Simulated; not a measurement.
# Mg2P2Ba, r2SCANh: a self-consistent calculation at fixed positions

Program: an electronic-structure code (development build), plane waves with its own PAW datasets. The cell is a known structure type with other elements put in, at an estimated volume. It was generated, and needn't be a real material.

## Input

Lengths are in Å, energies in eV and positions fractional. Keys for the starting density, mixing and convergence are left out.

```yaml
crystal:
  lattice:
    - [2.224908, 3.853652, 0.0]
    - [-2.224908, 3.853652, 0.0]
    - [0.0, 0.0, 7.55629]
  atoms:
    - { symbol: Mg, position: [0.3333, 0.3334, 0.6247] }
    - { symbol: Mg, position: [0.6667, 0.6666, 0.3753] }
    - { symbol: P, position: [0.3333, 0.3334, 0.268] }
    - { symbol: P, position: [0.6667, 0.6666, 0.732] }
    - { symbol: Ba, position: [0.0, 0.0, 0.0] }
kpoints:
  mp_grid: { grid: [3, 3, 1], shift: [0, 0, 0] }
magnetization:
  spin_polarized: false
scf:
  occupations: { method: fermi_dirac }
hamiltonian:
  pseudopotentials: { kind: paw }
  xc: r2scanh
basis:
  ecutwfc: 500
```

## Result

The hybrid ran on the mesh above. Its free energy and density were then corrected to a 5×5×3 mesh, by adding the change that an r2SCAN run showed between the two meshes.

- Free energy: -11340.9706 eV per cell, -2268.1941 eV per atom (its zero depends on the PAW datasets)
- Valence electrons: 40
- k-points at the start of the run: 4
- Spin: not polarised

Electrons near each atom are the smooth valence density's integral over a sphere (radii in Å: Mg 1.40, P 1.39, Ba 1.40). The spheres may overlap, only waves up to 11 Å⁻¹ are summed, and the values aren't ionic charges.

| Atom | Electrons |
|---|---|
| Mg 1 | 8.90 |
| Mg 2 | 8.90 |
| P 3 | 4.52 |
| P 4 | 4.52 |
| Ba 5 | 7.37 |

Long-wave Fourier components of the smooth valence density, as its integral over the cell times exp(-iG·r), in electrons:

| h k l | d, Å | Re | Im |
|---|---|---|---|
| 0 0 1 | 7.556 | -5.95 | 0.00 |
| 0 1 0 | 3.854 | -5.71 | 0.00 |
| 1 0 0 | 3.854 | -5.70 | 0.00 |
| 1 1 0 | 3.854 | -5.70 | 0.00 |
| 0 0 2 | 3.778 | -0.58 | 0.00 |
| 0 1 1 | 3.433 | 14.8 | 0.00 |
| 0 1 -1 | 3.433 | 4.93 | 0.00 |
| 1 0 1 | 3.433 | 14.8 | 0.00 |
| 1 0 -1 | 3.433 | 4.92 | 0.00 |
| 1 1 1 | 3.433 | 4.92 | 0.00 |
| 1 1 -1 | 3.433 | 14.8 | 0.00 |
| 0 1 2 | 2.698 | -7.12 | 0.00 |
| 0 1 -2 | 2.698 | 15.2 | 0.00 |
| 1 0 2 | 2.698 | -7.12 | 0.00 |

This state isn't known to be the ground state.
